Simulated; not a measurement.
# Cu2F4, r2SCAN +U: a self-consistent calculation at fixed positions

Program: an electronic-structure code (development build), plane waves with its own PAW datasets. The cell is a known structure type with other elements put in, at an estimated volume. It was generated, and needn't be a real material.

## Input

Lengths are in Å, energies in eV and positions fractional. Keys for the starting density, mixing and convergence are left out.

```yaml
crystal:
  lattice:
    - [4.56846864, 0.0, 0.0]
    - [0.0, 4.56846864, 0.0]
    - [0.0, 0.0, 3.0434437]
  atoms:
    - { symbol: Cu, position: [0.0, 0.0, 0.0] }
    - { symbol: Cu, position: [0.5, 0.5, 0.5] }
    - { symbol: F, position: [0.3035, 0.3035, 0.0] }
    - { symbol: F, position: [0.1965, 0.8035, 0.5] }
    - { symbol: F, position: [0.6965, 0.6965, 0.0] }
    - { symbol: F, position: [0.8035, 0.1965, 0.5] }
kpoints:
  mp_grid: { grid: [4, 4, 6], shift: [0.0, 0.0, 0.5] }
magnetization:
  spin_polarized: true
scf:
  occupations: { method: gaussian, width: 0.0527 }
hamiltonian:
  pseudopotentials: { kind: paw }
  xc: r2scan
  hubbard:
    projectors: all-electron-ortho-atomic
    sites: [{ species: Cu, l: d, u_eff: 1.65 }]
basis:
  ecutwfc: 500
```

## Result

- Free energy: -16499.9447 eV per cell, -2749.9908 eV per atom (its zero depends on the PAW datasets)
- Energy extrapolated to zero smearing: -16499.9447 eV per cell
- Valence electrons: 66
- k-points at the start of the run: 48 (the crystal's symmetry wasn't imposed)
- Spin: collinear
- Total spin moment of the cell: about 0.0 μB

Electrons near each atom are the smooth valence density's integral over a sphere (radii in Å: Cu 1.40, F 0.96). The spheres may overlap, only waves up to 11 Å⁻¹ are summed, and the values aren't ionic charges. The spin moments are the program's own, from other spheres that don't overlap.

| Atom | Electrons | Spin moment, μB |
|---|---|---|
| Cu 1 | 18.93 | -0.79 |
| Cu 2 | 18.93 | 0.79 |
| F 3 | 6.77 | -0.03 |
| F 4 | 6.77 | 0.03 |
| F 5 | 6.77 | -0.03 |
| F 6 | 6.77 | 0.03 |

Long-wave Fourier components of the smooth valence density, as its integral over the cell times exp(-iG·r), in electrons:

| h k l | d, Å | Re | Im |
|---|---|---|---|
| 1 1 0 | 3.230 | 32.0 | 0.00 |
| 1 -1 0 | 3.230 | 32.0 | 0.00 |
| 0 1 1 | 2.533 | 20.0 | 0.00 |
| 0 1 -1 | 2.533 | 20.0 | 0.00 |
| 1 0 1 | 2.533 | 20.0 | 0.00 |
| 1 0 -1 | 2.533 | 20.0 | 0.00 |
| 0 2 0 | 2.284 | 10.8 | 0.00 |
| 2 0 0 | 2.284 | 10.8 | 0.00 |
| 1 1 1 | 2.215 | -15.8 | 0.00 |
| 1 1 -1 | 2.215 | -15.8 | 0.00 |
| 1 -1 1 | 2.215 | 15.8 | 0.00 |
| 1 -1 -1 | 2.215 | 15.8 | 0.00 |
| 1 2 0 | 2.043 | 9.79 | 0.00 |
| 1 -2 0 | 2.043 | -9.79 | 0.00 |

This state isn't known to be the ground state.
